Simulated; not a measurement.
# Y3Ag3Mg3, PBE: a self-consistent calculation at fixed positions

Program: an electronic-structure code (development build), plane waves with its own PAW datasets. The cell is disordered. It was generated, and needn't be a real material.

## Input

Lengths are in Å, energies in eV and positions fractional. Keys for the starting density, mixing and convergence are left out.

```yaml
crystal:
  lattice:
    - [6.952134, -0.47911, -0.529717]
    - [-0.536951, 5.191604, -0.092992]
    - [-0.623512, -0.759916, 6.406476]
  atoms:
    - { symbol: "Y", position: [0.763361, 0.312536, 0.783208] }
    - { symbol: "Y", position: [0.206437, 0.662, 0.979035] }
    - { symbol: "Y", position: [0.118849, 0.129152, 0.566288] }
    - { symbol: Ag, position: [0.807605, 0.900964, 0.140736] }
    - { symbol: Ag, position: [0.725508, 0.754425, 0.522441] }
    - { symbol: Ag, position: [0.924964, 0.446903, 0.257913] }
    - { symbol: Mg, position: [0.317591, 0.666246, 0.515754] }
    - { symbol: Mg, position: [0.411178, 0.207239, 0.976743] }
    - { symbol: Mg, position: [0.481187, 0.104817, 0.374137] }
kpoints:
  mp_grid: { grid: [3, 4, 3], shift: [0.5, 0.5, 0.0] }
magnetization:
  spin_polarized: false
scf:
  occupations: { method: fermi_dirac }
  lower_state_search: "off"
hamiltonian:
  pseudopotentials: { kind: paw }
  xc: pbe
basis:
  ecutwfc: 420
```

## Result

- Free energy: -40087.0366 eV per cell, -4454.1152 eV per atom (its zero depends on the PAW datasets)
- Energy extrapolated to zero smearing: -40086.9136 eV per cell
- Valence electrons: 120
- k-points at the start of the run: 18
- Spin: not polarised

Electrons near each atom are the smooth valence density's integral over a sphere (radii in Å: Y 1.40, Ag 1.40, Mg 1.40). The spheres may overlap, only waves up to 11 Å⁻¹ are summed, and the values aren't ionic charges.

| Atom | Electrons |
|---|---|
| Y 1 | 8.86 |
| Y 2 | 8.85 |
| Y 3 | 8.92 |
| Ag 4 | 18.00 |
| Ag 5 | 18.09 |
| Ag 6 | 18.09 |
| Mg 7 | 9.02 |
| Mg 8 | 9.05 |
| Mg 9 | 9.04 |

Long-wave Fourier components of the smooth valence density, as its integral over the cell times exp(-iG·r), in electrons:

| h k l | d, Å | Re | Im |
|---|---|---|---|
| 1 0 0 | 6.766 | 8.50 | 21.2 |
| 0 0 1 | 6.317 | -10.8 | -18.6 |
| 1 0 -1 | 5.122 | -8.44 | 7.72 |
| 0 1 0 | 5.082 | 1.32 | 7.89 |
| 1 -1 0 | 4.503 | -2.22 | 2.68 |
| 0 1 -1 | 4.301 | -3.53 | -10.1 |
| 1 0 1 | 4.237 | 17.1 | -14.1 |
| 1 1 0 | 3.731 | -22.6 | 7.01 |
| 1 -1 1 | 3.690 | -6.45 | 0.38 |
| 0 1 1 | 3.688 | 5.19 | -11.9 |
| 1 -1 -1 | 3.644 | -10.0 | -12.7 |
| 1 1 -1 | 3.572 | 1.50 | 0.92 |
| 2 0 0 | 3.383 | -20.0 | 22.0 |
| 2 0 -1 | 3.247 | -17.1 | 24.1 |

This state isn't known to be the ground state.
